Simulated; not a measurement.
# BaTiO3, a composed functional: a self-consistent calculation at fixed positions

Program: an electronic-structure code (development build), plane waves with its own PAW datasets. The cell is a slab in vacuum. It was generated, and needn't be a real material.

## Input

Lengths are in Å, energies in eV and positions fractional. Keys for the starting density, mixing and convergence are left out.

```yaml
crystal:
  lattice:
    - [4.052098, 0.0, 0.0]
    - [0.071759, 4.057188, 0.0]
    - [0.0, 0.0, 19.16069551]
  atoms:
    - { symbol: Ba, position: [0.998442, 0.993739, 0.44361647] }
    - { symbol: Ti, position: [0.477658, 0.556094, 0.54007606] }
    - { symbol: O, position: [0.550193, 0.532609, 0.44512457] }
    - { symbol: O, position: [0.546164, 0.026081, 0.55387085] }
    - { symbol: O, position: [0.95275, 0.460888, 0.55638354] }
kpoints:
  mp_grid: { grid: [5, 5, 1], shift: [0.0, 0.0, 0.0] }
magnetization:
  spin_polarized: false
scf:
  occupations: { method: gaussian, width: 0.0145 }
  lower_state_search: "off"
hamiltonian:
  pseudopotentials: { kind: paw }
  xc:
    exchange: { pbe: { weight: 1.0, kappa: 0.674, mu: 0.2668 } }
    correlation: lyp
efield:
  axis: 3
  dipole_correction: true
basis:
  ecutwfc: 420
```

## Result

- Free energy: -10215.3049 eV per cell, -2043.0610 eV per atom (its zero depends on the PAW datasets)
- Energy extrapolated to zero smearing: -10215.3047 eV per cell
- Valence electrons: 40
- k-points at the start of the run: 13
- Spin: not polarised

Electrons near each atom are the smooth valence density's integral over a sphere (radii in Å: Ba 1.40, Ti 1.40, O 0.95). The spheres may overlap, only waves up to 11 Å⁻¹ are summed, and the values aren't ionic charges.

| Atom | Electrons |
|---|---|
| Ba 1 | 7.37 |
| Ti 2 | 11.47 |
| O 3 | 5.67 |
| O 4 | 5.59 |
| O 5 | 5.58 |

Long-wave Fourier components of the smooth valence density, as its integral over the cell times exp(-iG·r), in electrons:

| h k l | d, Å | Re | Im |
|---|---|---|---|
| 0 0 1 | 19.161 | -37.4 | 1.74 |
| 0 0 2 | 9.580 | 30.1 | -3.56 |
| 0 0 3 | 6.387 | -20.0 | 5.40 |
| 0 0 4 | 4.790 | 9.03 | -7.01 |
| 0 1 0 | 4.057 | -7.86 | 2.15 |
| 1 0 0 | 4.051 | -8.24 | 3.56 |
| 0 1 1 | 3.969 | 8.04 | -4.05 |
| 0 1 -1 | 3.969 | 7.16 | -0.12 |
| 1 0 1 | 3.964 | 7.86 | -5.28 |
| 1 0 -1 | 3.964 | 8.20 | -1.28 |
| 0 0 5 | 3.832 | 0.88 | 8.08 |
| 0 1 2 | 3.736 | -7.58 | 5.46 |
| 0 1 -2 | 3.736 | -6.06 | -1.68 |
| 1 0 2 | 3.732 | -7.07 | 6.18 |

This state isn't known to be the ground state.
